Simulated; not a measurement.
# BaYb2ZnO5, r2SCAN: a self-consistent calculation at fixed positions

Program: an electronic-structure code (development build), plane waves with its own PAW datasets. The cell is a known structure type with other elements put in, then strained and with its atoms displaced. It was generated, and needn't be a real material.

## Input

Lengths are in Å, energies in eV and positions fractional. Keys for the starting density, mixing and convergence are left out.

```yaml
crystal:
  lattice:
    - [-0.035216, 5.808154, 0.017872]
    - [3.760095, -0.023109, 0.027198]
    - [1.822348, 2.875235, -5.440252]
  atoms:
    - { symbol: Ba, position: [0.498665, 0.499639, 0.000129] }
    - { symbol: Yb, position: [0.188317, 0.686477, 0.593189] }
    - { symbol: Yb, position: [0.80501, 0.261165, 0.415841] }
    - { symbol: Zn, position: [0.004706, 0.995644, 0.994651] }
    - { symbol: O, position: [0.377126, 0.129619, 0.702443] }
    - { symbol: O, position: [0.902161, 0.146011, 0.715382] }
    - { symbol: O, position: [0.594911, 0.842941, 0.301671] }
    - { symbol: O, position: [0.084449, 0.83562, 0.301276] }
    - { symbol: O, position: [0.988598, 0.512173, 0.002559] }
kpoints:
  mp_grid: { grid: [4, 5, 4], shift: [0.5, 0.5, 0.5] }
magnetization:
  spin_polarized: false
scf:
  occupations: { method: fermi_dirac }
  lower_state_search: standard
hamiltonian:
  pseudopotentials: { kind: paw }
  xc: r2scan
basis:
  ecutwfc: 500
```

## Result

- Free energy: -39756.3834 eV per cell, -4417.3759 eV per atom (its zero depends on the PAW datasets)
- Energy extrapolated to zero smearing: -39756.1257 eV per cell
- Valence electrons: 100
- k-points at the start of the run: 40
- Spin: not polarised

Electrons near each atom are the smooth valence density's integral over a sphere (radii in Å: Ba 1.40, Yb 1.40, Zn 1.40, O 0.95). The spheres may overlap, only waves up to 11 Å⁻¹ are summed, and the values aren't ionic charges.

| Atom | Electrons |
|---|---|
| Ba 1 | 7.37 |
| Yb 2 | 22.23 |
| Yb 3 | 22.16 |
| Zn 4 | 12.25 |
| O 5 | 5.70 |
| O 6 | 5.75 |
| O 7 | 5.67 |
| O 8 | 5.74 |
| O 9 | 5.85 |

Long-wave Fourier components of the smooth valence density, as its integral over the cell times exp(-iG·r), in electrons:

| h k l | d, Å | Re | Im |
|---|---|---|---|
| 0 0 1 | 5.462 | -18.8 | 1.45 |
| 1 0 0 | 5.142 | 24.7 | -0.01 |
| 1 0 1 | 5.115 | 18.1 | 1.05 |
| 0 1 0 | 3.571 | 3.26 | 0.12 |
| 0 1 1 | 3.539 | 0.49 | -0.09 |
| 1 -1 0 | 3.174 | -25.2 | 3.63 |
| 1 1 1 | 3.139 | -23.6 | -4.66 |
| 1 0 -1 | 3.094 | -17.7 | -1.57 |
| 1 0 2 | 3.076 | -14.7 | 1.68 |
| 2 0 1 | 2.904 | 29.8 | -0.91 |
| 1 -1 1 | 2.755 | 34.4 | -5.11 |
| 1 1 0 | 2.740 | 31.3 | 4.08 |
| 1 -1 -1 | 2.734 | 30.3 | -3.95 |
| 0 0 2 | 2.731 | 14.4 | 0.58 |

This state isn't known to be the ground state.
